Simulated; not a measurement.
# Nd2Pd2K2Pt6, PBE: a self-consistent calculation at fixed positions

Program: an electronic-structure code (development build), plane waves with its own PAW datasets. The cell is disordered. It was generated, and needn't be a real material.

## Input

Lengths are in Å, energies in eV and positions fractional. Keys for the starting density, mixing and convergence are left out.

```yaml
crystal:
  lattice:
    - [6.275692, 0.282679, 1.236145]
    - [-0.689706, 6.517935, -1.261977]
    - [0.279348, -0.044477, 5.599449]
  atoms:
    - { symbol: Nd, position: [0.685695, 0.816479, 0.679911] }
    - { symbol: Nd, position: [0.785152, 0.42591, 0.854906] }
    - { symbol: Pd, position: [0.232245, 0.656138, 0.648984] }
    - { symbol: Pd, position: [0.173006, 0.120697, 0.923502] }
    - { symbol: K, position: [0.166257, 0.24579, 0.434892] }
    - { symbol: K, position: [0.50181, 0.764275, 0.219228] }
    - { symbol: Pt, position: [0.955582, 0.814306, 0.992202] }
    - { symbol: Pt, position: [0.510694, 0.129237, 0.049994] }
    - { symbol: Pt, position: [0.221268, 0.489043, 0.997184] }
    - { symbol: Pt, position: [0.075142, 0.825913, 0.364251] }
    - { symbol: Pt, position: [0.50687, 0.160108, 0.619376] }
    - { symbol: Pt, position: [0.798539, 0.119351, 0.254014] }
kpoints:
  mp_grid: { grid: [3, 3, 4], shift: [0.5, 0.0, 0.5] }
magnetization:
  spin_polarized: false
scf:
  occupations: { method: fermi_dirac }
  lower_state_search: "off"
hamiltonian:
  pseudopotentials: { kind: paw }
  xc: pbe
basis:
  ecutwfc: 420
```

## Result

- Free energy: -106813.1283 eV per cell, -8901.0940 eV per atom (its zero depends on the PAW datasets)
- Energy extrapolated to zero smearing: -106812.5099 eV per cell
- Valence electrons: 190
- k-points at the start of the run: 18
- Spin: not polarised

Electrons near each atom are the smooth valence density's integral over a sphere (radii in Å: Nd 1.40, Pd 1.40, K 1.40, Pt 1.40). The spheres may overlap, only waves up to 11 Å⁻¹ are summed, and the values aren't ionic charges.

| Atom | Electrons |
|---|---|
| Nd 1 | 11.85 |
| Nd 2 | 11.74 |
| Pd 3 | 17.62 |
| Pd 4 | 17.87 |
| K 5 | 8.26 |
| K 6 | 8.29 |
| Pt 7 | 17.61 |
| Pt 8 | 17.45 |
| Pt 9 | 17.13 |
| Pt 10 | 17.22 |
| Pt 11 | 17.39 |
| Pt 12 | 17.42 |

Long-wave Fourier components of the smooth valence density, as its integral over the cell times exp(-iG·r), in electrons:

| h k l | d, Å | Re | Im |
|---|---|---|---|
| 0 1 0 | 6.530 | 27.1 | -0.55 |
| 1 0 0 | 6.206 | 8.89 | -16.9 |
| 0 0 1 | 5.347 | 24.6 | 7.84 |
| 1 -1 0 | 4.611 | -10.8 | -8.17 |
| 1 0 1 | 4.603 | 17.0 | -11.9 |
| 0 1 -1 | 4.573 | -0.53 | 6.57 |
| 1 1 0 | 4.394 | -0.40 | 42.4 |
| 1 -1 1 | 4.164 | 22.4 | -6.03 |
| 0 1 1 | 3.806 | -3.10 | -28.2 |
| 1 0 -1 | 3.659 | -1.47 | 8.16 |
| 1 1 1 | 3.457 | -7.27 | -15.1 |
| 1 1 -1 | 3.335 | -15.5 | 17.3 |
| 0 2 0 | 3.265 | -23.4 | -26.2 |
| 2 0 0 | 3.103 | -8.19 | -22.3 |

This state isn't known to be the ground state.
